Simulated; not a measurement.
# Y2Mn2O6, PBE: a self-consistent calculation at fixed positions

Program: an electronic-structure code (development build), plane waves with its own PAW datasets. The cell is strained, with displaced atoms. It was generated, and needn't be a real material.

## Input

Lengths are in Å, energies in eV and positions fractional. Keys for the starting density, mixing and convergence are left out.

```yaml
crystal:
  lattice:
    - [1.789048, 3.240773, 0.036421]
    - [-3.566716, -0.006576, 0.011064]
    - [-0.034603, 0.151509, 11.383633]
  atoms:
    - { symbol: "Y", position: [0.018101, 0.023868, 0.011072] }
    - { symbol: "Y", position: [0.003758, 0.988629, 0.494056] }
    - { symbol: Mn, position: [0.691303, 0.364514, 0.234982] }
    - { symbol: Mn, position: [0.349003, 0.714534, 0.72987] }
    - { symbol: O, position: [0.969023, 0.014052, 0.24824] }
    - { symbol: O, position: [0.998611, 0.063239, 0.747904] }
    - { symbol: O, position: [0.705124, 0.396445, 0.094495] }
    - { symbol: O, position: [0.299672, 0.614229, 0.576936] }
    - { symbol: O, position: [0.69525, 0.401544, 0.433178] }
    - { symbol: O, position: [0.348256, 0.623605, 0.890451] }
kpoints:
  mp_grid: { grid: [6, 6, 2], shift: [0.0, 0.5, 0.0] }
magnetization:
  spin_polarized: false
scf:
  occupations: { method: fermi_dirac }
  lower_state_search: "off"
hamiltonian:
  pseudopotentials: { kind: paw }
  xc: pbe
basis:
  ecutwfc: 420
```

## Result

- Free energy: -18904.0336 eV per cell, -1890.4034 eV per atom (its zero depends on the PAW datasets)
- Energy extrapolated to zero smearing: -18903.7704 eV per cell
- Valence electrons: 88
- k-points at the start of the run: 36
- Spin: not polarised

Electrons near each atom are the smooth valence density's integral over a sphere (radii in Å: Y 1.40, Mn 1.40, O 0.95). The spheres may overlap, only waves up to 11 Å⁻¹ are summed, and the values aren't ionic charges.

| Atom | Electrons |
|---|---|
| Y 1 | 8.90 |
| Y 2 | 9.21 |
| Mn 3 | 15.58 |
| Mn 4 | 15.16 |
| O 5 | 5.58 |
| O 6 | 5.53 |
| O 7 | 5.93 |
| O 8 | 5.78 |
| O 9 | 5.76 |
| O 10 | 5.65 |

Long-wave Fourier components of the smooth valence density, as its integral over the cell times exp(-iG·r), in electrons:

| h k l | d, Å | Re | Im |
|---|---|---|---|
| 0 0 1 | 11.380 | -1.74 | -0.34 |
| 0 0 2 | 5.690 | -9.90 | -6.58 |
| 0 0 3 | 3.793 | -4.79 | -1.95 |
| 1 0 0 | 3.237 | 3.48 | 2.17 |
| 1 0 1 | 3.135 | 27.8 | -1.64 |
| 1 -1 0 | 3.129 | 2.24 | 1.28 |
| 0 1 0 | 3.119 | -3.91 | 0.48 |
| 1 0 -1 | 3.092 | -27.8 | 5.96 |
| 1 -1 1 | 3.022 | -25.1 | -3.49 |
| 0 1 1 | 3.022 | -22.0 | 0.34 |
| 1 -1 -1 | 3.011 | 27.4 | 1.74 |
| 0 1 -1 | 2.994 | 22.8 | -6.70 |
| 1 0 2 | 2.846 | 8.25 | -1.37 |
| 0 0 4 | 2.845 | 27.1 | 7.25 |

This state isn't known to be the ground state.
